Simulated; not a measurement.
# Na8Cl8, a composed functional: a self-consistent calculation at fixed positions

Program: an electronic-structure code (development build), plane waves with its own PAW datasets. The cell is a known structure type with other elements put in, at an estimated volume. It was generated, and needn't be a real material.

## Input

Lengths are in Å, energies in eV and positions fractional. Keys for the starting density, mixing and convergence are left out.

```yaml
crystal:
  lattice:
    - [8.173611, 0.0, 0.0]
    - [0.0, 7.109357, 0.0]
    - [9.8e-05, -3.9e-05, 7.054602]
  atoms:
    - { symbol: Na, position: [0.12417, 0.24922, 0.50057] }
    - { symbol: Na, position: [0.12417, 0.25077, 0.00057] }
    - { symbol: Na, position: [0.62417, 0.25078, 0.49944] }
    - { symbol: Na, position: [0.37583, 0.75078, 0.00056] }
    - { symbol: Na, position: [0.87583, 0.74923, 0.99943] }
    - { symbol: Na, position: [0.37583, 0.74922, 0.50056] }
    - { symbol: Na, position: [0.62417, 0.24922, 0.99944] }
    - { symbol: Na, position: [0.87583, 0.75078, 0.49943] }
    - { symbol: Cl, position: [0.1255, 0.58248, 0.25086] }
    - { symbol: Cl, position: [0.1255, 0.91751, 0.75086] }
    - { symbol: Cl, position: [0.6255, 0.91752, 0.74914] }
    - { symbol: Cl, position: [0.37451, 0.41751, 0.75086] }
    - { symbol: Cl, position: [0.8745, 0.08249, 0.24914] }
    - { symbol: Cl, position: [0.3745, 0.08248, 0.25086] }
    - { symbol: Cl, position: [0.62549, 0.58249, 0.24914] }
    - { symbol: Cl, position: [0.8745, 0.41752, 0.74914] }
kpoints:
  mp_grid: { grid: [3, 3, 3], shift: [0.5, 0.0, 0.5] }
magnetization:
  spin_polarized: false
scf:
  occupations: { method: fermi_dirac }
  lower_state_search: "off"
hamiltonian:
  pseudopotentials: { kind: paw }
  xc: { exchange: r2scan, correlation: pbesol }
basis:
  ecutwfc: 500
```

## Result

- Free energy: -20649.1495 eV per cell, -1290.5718 eV per atom (its zero depends on the PAW datasets)
- Energy extrapolated to zero smearing: -20649.1495 eV per cell
- Valence electrons: 128
- k-points at the start of the run: 14
- Spin: not polarised

Electrons near each atom are the smooth valence density's integral over a sphere (radii in Å: Na 1.40, Cl 1.28). The spheres may overlap, only waves up to 11 Å⁻¹ are summed, and the values aren't ionic charges.

| Atom | Electrons |
|---|---|
| Na 1 | 8.16 |
| Na 2 | 8.16 |
| Na 3 | 8.16 |
| Na 4 | 8.16 |
| Na 5 | 8.16 |
| Na 6 | 8.16 |
| Na 7 | 8.16 |
| Na 8 | 8.16 |
| Cl 9 | 6.24 |
| Cl 10 | 6.24 |
| Cl 11 | 6.24 |
| Cl 12 | 6.24 |
| Cl 13 | 6.24 |
| Cl 14 | 6.24 |
| Cl 15 | 6.24 |
| Cl 16 | 6.24 |

Long-wave Fourier components of the smooth valence density, as its integral over the cell times exp(-iG·r), in electrons:

| h k l | d, Å | Re | Im |
|---|---|---|---|
| 1 -1 1 | 4.270 | -0.07 | 0.00 |
| 1 1 1 | 4.270 | -0.07 | 0.00 |
| 1 1 -1 | 4.270 | -0.07 | 0.00 |
| 1 -1 -1 | 4.270 | -0.07 | 0.00 |
| 2 0 0 | 4.087 | 0.36 | 0.00 |
| 0 2 0 | 3.555 | -38.5 | 0.00 |
| 2 1 0 | 3.543 | -39.0 | 0.00 |
| 2 -1 0 | 3.543 | 39.0 | 0.00 |
| 0 0 2 | 3.527 | 21.3 | 0.00 |
| 1 0 2 | 3.239 | -0.03 | 0.00 |
| 1 0 -2 | 3.239 | 0.03 | 0.00 |
| 0 2 -1 | 3.175 | 26.5 | 0.00 |
| 0 2 1 | 3.175 | -26.5 | 0.00 |
| 2 -1 1 | 3.166 | 26.6 | 0.00 |

This state isn't known to be the ground state.
